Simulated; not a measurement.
# O8Fe4Mn2, r2SCAN: a self-consistent calculation at fixed positions

Program: an electronic-structure code (development build), plane waves with its own PAW datasets. The cell is strained, with displaced atoms. It was generated, and needn't be a real material.

## Input

Lengths are in Å, energies in eV and positions fractional. Keys for the starting density, mixing and convergence are left out.

```yaml
crystal:
  lattice:
    - [-0.02372, 4.260095, 4.277565]
    - [4.367751, -0.036772, 4.290617]
    - [4.354481, 4.259876, -0.023502]
  atoms:
    - { symbol: O, position: [0.26403, 0.263159, 0.261419] }
    - { symbol: O, position: [0.28235, 0.741735, 0.741444] }
    - { symbol: O, position: [0.262148, 0.266894, 0.707422] }
    - { symbol: O, position: [0.73298, 0.293873, 0.738047] }
    - { symbol: O, position: [0.705865, 0.268373, 0.26495] }
    - { symbol: O, position: [0.732806, 0.735927, 0.737441] }
    - { symbol: O, position: [0.262642, 0.70828, 0.262675] }
    - { symbol: O, position: [0.734147, 0.742977, 0.287609] }
    - { symbol: Fe, position: [0.506772, 0.495533, 0.502959] }
    - { symbol: Fe, position: [0.994635, 0.498608, 0.499196] }
    - { symbol: Fe, position: [0.502233, 0.496738, 0.996135] }
    - { symbol: Fe, position: [0.500053, 0.99259, 0.498451] }
    - { symbol: Mn, position: [0.125393, 0.129465, 0.114485] }
    - { symbol: Mn, position: [0.871476, 0.876869, 0.880149] }
kpoints:
  mp_grid: { grid: [4, 4, 4], shift: [0.0, 0.0, 0.0] }
magnetization:
  spin_polarized: false
scf:
  occupations: { method: fermi_dirac }
  lower_state_search: "off"
hamiltonian:
  pseudopotentials: { kind: paw }
  xc: r2scan
basis:
  ecutwfc: 500
```

## Result

- Free energy: -30291.0048 eV per cell, -2163.6432 eV per atom (its zero depends on the PAW datasets)
- Energy extrapolated to zero smearing: -30290.7279 eV per cell
- Valence electrons: 142
- k-points at the start of the run: 36
- Spin: not polarised

Electrons near each atom are the smooth valence density's integral over a sphere (radii in Å: O 0.95, Fe 1.40, Mn 1.40). The spheres may overlap, only waves up to 11 Å⁻¹ are summed, and the values aren't ionic charges.

| Atom | Electrons |
|---|---|
| O 1 | 5.64 |
| O 2 | 5.64 |
| O 3 | 5.64 |
| O 4 | 5.67 |
| O 5 | 5.63 |
| O 6 | 5.64 |
| O 7 | 5.62 |
| O 8 | 5.66 |
| Fe 9 | 15.90 |
| Fe 10 | 15.88 |
| Fe 11 | 15.95 |
| Fe 12 | 15.90 |
| Mn 13 | 14.20 |
| Mn 14 | 14.24 |

Long-wave Fourier components of the smooth valence density, as the integral over the cell of the density times exp(-iG·r), in electrons:

| h k l | d, Å | Re | Im |
|---|---|---|---|
| 0 1 0 | 5.007 | -15.4 | -0.42 |
| 0 0 1 | 4.987 | -14.0 | 0.66 |
| 1 0 0 | 4.986 | -15.5 | 1.27 |
| 1 1 1 | 4.950 | 15.9 | 2.19 |
| 0 1 1 | 4.373 | 0.94 | -0.82 |
| 1 1 0 | 4.296 | -0.44 | -1.08 |
| 1 0 1 | 4.278 | 0.88 | -1.11 |
| 1 -1 0 | 3.071 | 21.8 | -0.66 |
| 1 0 -1 | 3.068 | 21.7 | -0.69 |
| 1 2 1 | 3.061 | -21.8 | 1.05 |
| 1 1 2 | 3.045 | -21.6 | -1.23 |
| 0 1 -1 | 3.044 | 21.6 | -0.23 |
| 2 1 1 | 3.018 | -21.6 | -0.93 |
| 0 2 1 | 2.634 | -32.9 | -0.85 |

This state isn't known to be the ground state. Spin polarisation was switched off, and a magnetic state may lie much lower.
